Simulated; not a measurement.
# Cs2SbAgCl6, r2SCAN: a self-consistent calculation at fixed positions

Program: an electronic-structure code (development build), plane waves with its own PAW datasets. The cell matches entry 1546185 of the Crystallography Open Database, at 1.049 times its volume per atom.

## Input

Lengths are in Å, energies in eV and positions fractional. Keys for the starting density, mixing and convergence are left out.

```yaml
crystal:
  lattice:
    - [0.0, 5.417746, 5.417746]
    - [5.417746, 0.0, 5.417746]
    - [5.417746, 5.417746, 0.0]
  atoms:
    - { symbol: Cs, position: [0.25, 0.25, 0.25] }
    - { symbol: Cs, position: [0.75, 0.75, 0.75] }
    - { symbol: Sb, position: [0.0, 0.0, 0.0] }
    - { symbol: Ag, position: [0.5, 0.5, 0.5] }
    - { symbol: Cl, position: [0.75373, 0.24627, 0.24627] }
    - { symbol: Cl, position: [0.24627, 0.75373, 0.24627] }
    - { symbol: Cl, position: [0.24627, 0.75373, 0.75373] }
    - { symbol: Cl, position: [0.75373, 0.24627, 0.75373] }
    - { symbol: Cl, position: [0.24627, 0.24627, 0.75373] }
    - { symbol: Cl, position: [0.75373, 0.75373, 0.24627] }
kpoints:
  mp_grid: { grid: [3, 3, 3], shift: [0.0, 0.0, 0.0] }
magnetization:
  spin_polarized: false
scf:
  occupations: { method: fermi_dirac }
  lower_state_search: "off"
hamiltonian:
  pseudopotentials: { kind: paw }
  xc: r2scan
basis:
  ecutwfc: 500
```

## Result

- Free energy: -31991.2339 eV per cell, -3199.1234 eV per atom (its zero depends on the PAW datasets)
- Energy extrapolated to zero smearing: -31991.2339 eV per cell
- Valence electrons: 94
- k-points at the start of the run: 4
- Spin: not polarised

Electrons near each atom are the smooth valence density's integral over a sphere (radii in Å: Cs 1.40, Sb 1.40, Ag 1.40, Cl 1.28). The spheres may overlap, only waves up to 11 Å⁻¹ are summed, and the values aren't ionic charges.

| Atom | Electrons |
|---|---|
| Cs 1 | 6.66 |
| Cs 2 | 6.66 |
| Sb 3 | 12.75 |
| Ag 4 | 17.84 |
| Cl 5 | 6.21 |
| Cl 6 | 6.21 |
| Cl 7 | 6.21 |
| Cl 8 | 6.21 |
| Cl 9 | 6.21 |
| Cl 10 | 6.21 |

Long-wave Fourier components of the smooth valence density, as its integral over the cell times exp(-iG·r), in electrons:

| h k l | d, Å | Re | Im |
|---|---|---|---|
| 0 0 1 | 6.256 | -3.48 | 0.00 |
| 0 1 0 | 6.256 | -3.48 | 0.00 |
| 1 0 0 | 6.256 | -3.48 | 0.00 |
| 1 1 1 | 6.256 | -3.48 | 0.00 |
| 0 1 1 | 5.418 | 27.9 | 0.00 |
| 1 0 1 | 5.418 | 27.9 | 0.00 |
| 1 1 0 | 5.418 | 27.9 | 0.00 |
| 0 1 -1 | 3.831 | 24.4 | 0.00 |
| 1 0 -1 | 3.831 | 24.4 | 0.00 |
| 1 1 2 | 3.831 | 24.4 | 0.00 |
| 1 2 1 | 3.831 | 24.4 | 0.00 |
| 1 -1 0 | 3.831 | 24.4 | 0.00 |
| 2 1 1 | 3.831 | 24.4 | 0.00 |
| 0 1 2 | 3.267 | -4.27 | 0.00 |

This state isn't known to be the ground state.
